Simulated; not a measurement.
# Si6Ag4Li6, PBEsol: a self-consistent calculation at fixed positions

Program: an electronic-structure code (development build), plane waves with its own PAW datasets. The cell is a known structure type with other elements put in, at an estimated volume, with no exact symmetry. It was generated, and needn't be a real material.

## Input

Lengths are in Å, energies in eV and positions fractional. Keys for the starting density, mixing and convergence are left out.

```yaml
crystal:
  lattice:
    - [6.18627124, -0.00455412, 0.00180543]
    - [-0.00455412, 6.11230777, 0.03066824]
    - [0.00183747, 0.03121998, 6.19627669]
  atoms:
    - { symbol: Si, position: [0.263909, 0.214212, 0.251696] }
    - { symbol: Si, position: [0.261223, 0.257805, 0.759522] }
    - { symbol: Si, position: [0.756652, 0.819356, 0.714381] }
    - { symbol: Si, position: [0.733051, 0.723654, 0.223149] }
    - { symbol: Ag, position: [0.015378, 0.96853, 0.00385] }
    - { symbol: Ag, position: [0.444736, 0.027884, 0.535675] }
    - { symbol: Ag, position: [0.502086, 0.475651, 0.007119] }
    - { symbol: Ag, position: [0.9892, 0.527975, 0.443305] }
    - { symbol: Li, position: [0.998663, 0.007906, 0.501006] }
    - { symbol: Li, position: [0.485182, 0.992668, 0.020365] }
    - { symbol: Li, position: [0.475045, 0.500623, 0.548475] }
    - { symbol: Li, position: [0.008012, 0.458032, 0.988591] }
    - { symbol: Si, position: [0.220522, 0.738729, 0.258135] }
    - { symbol: Si, position: [0.75096, 0.240172, 0.774205] }
    - { symbol: Li, position: [0.746285, 0.244309, 0.238394] }
    - { symbol: Li, position: [0.315944, 0.734229, 0.766764] }
kpoints:
  mp_grid: { grid: [3, 3, 3], shift: [0.0, 0.0, 0.5] }
magnetization:
  spin_polarized: false
scf:
  occupations: { method: fermi_dirac }
  lower_state_search: "off"
hamiltonian:
  pseudopotentials: { kind: paw }
  xc: pbesol
basis:
  ecutwfc: 420
```

## Result

- Free energy: -35035.0696 eV per cell, -2189.6918 eV per atom (its zero depends on the PAW datasets)
- Energy extrapolated to zero smearing: -35035.0130 eV per cell
- Valence electrons: 118
- k-points at the start of the run: 14
- Spin: not polarised

Electrons near each atom are the smooth valence density's integral over a sphere (radii in Å: Si 1.40, Ag 1.40, Li 1.40). The spheres may overlap, only waves up to 11 Å⁻¹ are summed, and the values aren't ionic charges.

| Atom | Electrons |
|---|---|
| Si 1 | 3.35 |
| Si 2 | 3.44 |
| Si 3 | 3.24 |
| Si 4 | 3.27 |
| Ag 5 | 18.32 |
| Ag 6 | 18.46 |
| Ag 7 | 18.34 |
| Ag 8 | 18.35 |
| Li 9 | 3.08 |
| Li 10 | 3.09 |
| Li 11 | 2.96 |
| Li 12 | 2.98 |
| Si 13 | 3.46 |
| Si 14 | 3.22 |
| Li 15 | 2.85 |
| Li 16 | 3.00 |

Long-wave Fourier components of the smooth valence density, as its integral over the cell times exp(-iG·r), in electrons:

| h k l | d, Å | Re | Im |
|---|---|---|---|
| 0 0 1 | 6.196 | 2.32 | -2.75 |
| 1 0 0 | 6.186 | -0.24 | -6.57 |
| 0 1 0 | 6.112 | 1.04 | -0.16 |
| 1 0 1 | 4.379 | 0.90 | -6.38 |
| 1 0 -1 | 4.377 | -2.28 | 12.4 |
| 0 1 1 | 4.373 | 0.66 | 8.35 |
| 1 -1 0 | 4.351 | 1.65 | -16.3 |
| 1 1 0 | 4.345 | 0.42 | 2.66 |
| 0 1 -1 | 4.330 | -2.60 | -8.65 |
| 1 -1 -1 | 3.572 | 45.9 | 1.62 |
| 1 1 1 | 3.570 | 47.6 | 4.73 |
| 1 -1 1 | 3.550 | 41.0 | 5.83 |
| 1 1 -1 | 3.545 | 46.2 | 1.39 |
| 0 0 2 | 3.098 | 43.7 | -0.46 |

This state isn't known to be the ground state.
